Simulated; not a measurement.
# Nb2P6, PBE: a self-consistent calculation at fixed positions

Program: an electronic-structure code (development build), plane waves with its own PAW datasets. The cell is a known structure type with other elements put in, at an estimated volume. It was generated, and needn't be a real material.

## Input

Lengths are in Å, energies in eV and positions fractional. Keys for the starting density, mixing and convergence are left out.

```yaml
crystal:
  lattice:
    - [5.585477, 0.0, 0.0]
    - [-2.792739, 4.837166, 0.0]
    - [-2.792739, 1.612389, 4.825442]
  atoms:
    - { symbol: Nb, position: [0.0, 0.0, 0.0] }
    - { symbol: Nb, position: [0.5, 0.5, 0.5] }
    - { symbol: P, position: [0.1424, 0.6425, 0.2499] }
    - { symbol: P, position: [0.3575, 0.25, 0.2499] }
    - { symbol: P, position: [0.75, 0.8576, 0.2499] }
    - { symbol: P, position: [0.8576, 0.3575, 0.7501] }
    - { symbol: P, position: [0.6425, 0.75, 0.7501] }
    - { symbol: P, position: [0.25, 0.1424, 0.7501] }
kpoints:
  mp_grid: { grid: [4, 4, 4], shift: [0.0, 0.0, 0.5] }
magnetization:
  spin_polarized: false
scf:
  occupations: { method: fermi_dirac }
  lower_state_search: "off"
hamiltonian:
  pseudopotentials: { kind: paw }
  xc: pbe
basis:
  ecutwfc: 420
```

## Result

- Free energy: -13622.8543 eV per cell, -1702.8568 eV per atom (its zero depends on the PAW datasets)
- Energy extrapolated to zero smearing: -13622.7726 eV per cell
- Valence electrons: 56
- k-points at the start of the run: 12
- Spin: not polarised

Electrons near each atom are the smooth valence density's integral over a sphere (radii in Å: Nb 1.40, P 1.39). The spheres may overlap, only waves up to 11 Å⁻¹ are summed, and the values aren't ionic charges.

| Atom | Electrons |
|---|---|
| Nb 1 | 13.59 |
| Nb 2 | 13.58 |
| P 3 | 5.21 |
| P 4 | 5.21 |
| P 5 | 5.21 |
| P 6 | 5.21 |
| P 7 | 5.21 |
| P 8 | 5.21 |

Long-wave Fourier components of the smooth valence density, as its integral over the cell times exp(-iG·r), in electrons:

| h k l | d, Å | Re | Im |
|---|---|---|---|
| 0 1 1 | 4.022 | 21.3 | 0.00 |
| 1 0 -1 | 4.022 | 21.3 | 0.00 |
| 1 -1 0 | 4.022 | 21.3 | 0.00 |
| 0 1 -1 | 2.898 | 11.6 | 0.00 |
| 1 0 1 | 2.898 | 11.6 | 0.00 |
| 1 -1 -2 | 2.898 | 11.6 | 0.00 |
| 1 1 0 | 2.793 | 8.95 | 0.00 |
| 1 -2 -1 | 2.793 | 8.95 | 0.00 |
| 2 -1 -1 | 2.793 | 8.95 | 0.00 |
| 1 -2 -2 | 2.417 | -4.07 | 0.00 |
| 1 1 1 | 2.417 | 4.07 | 0.00 |
| 1 1 -1 | 2.417 | -4.07 | 0.00 |
| 1 -2 0 | 2.417 | 4.07 | 0.00 |
| 2 -1 0 | 2.417 | -4.07 | 0.00 |

This state isn't known to be the ground state.
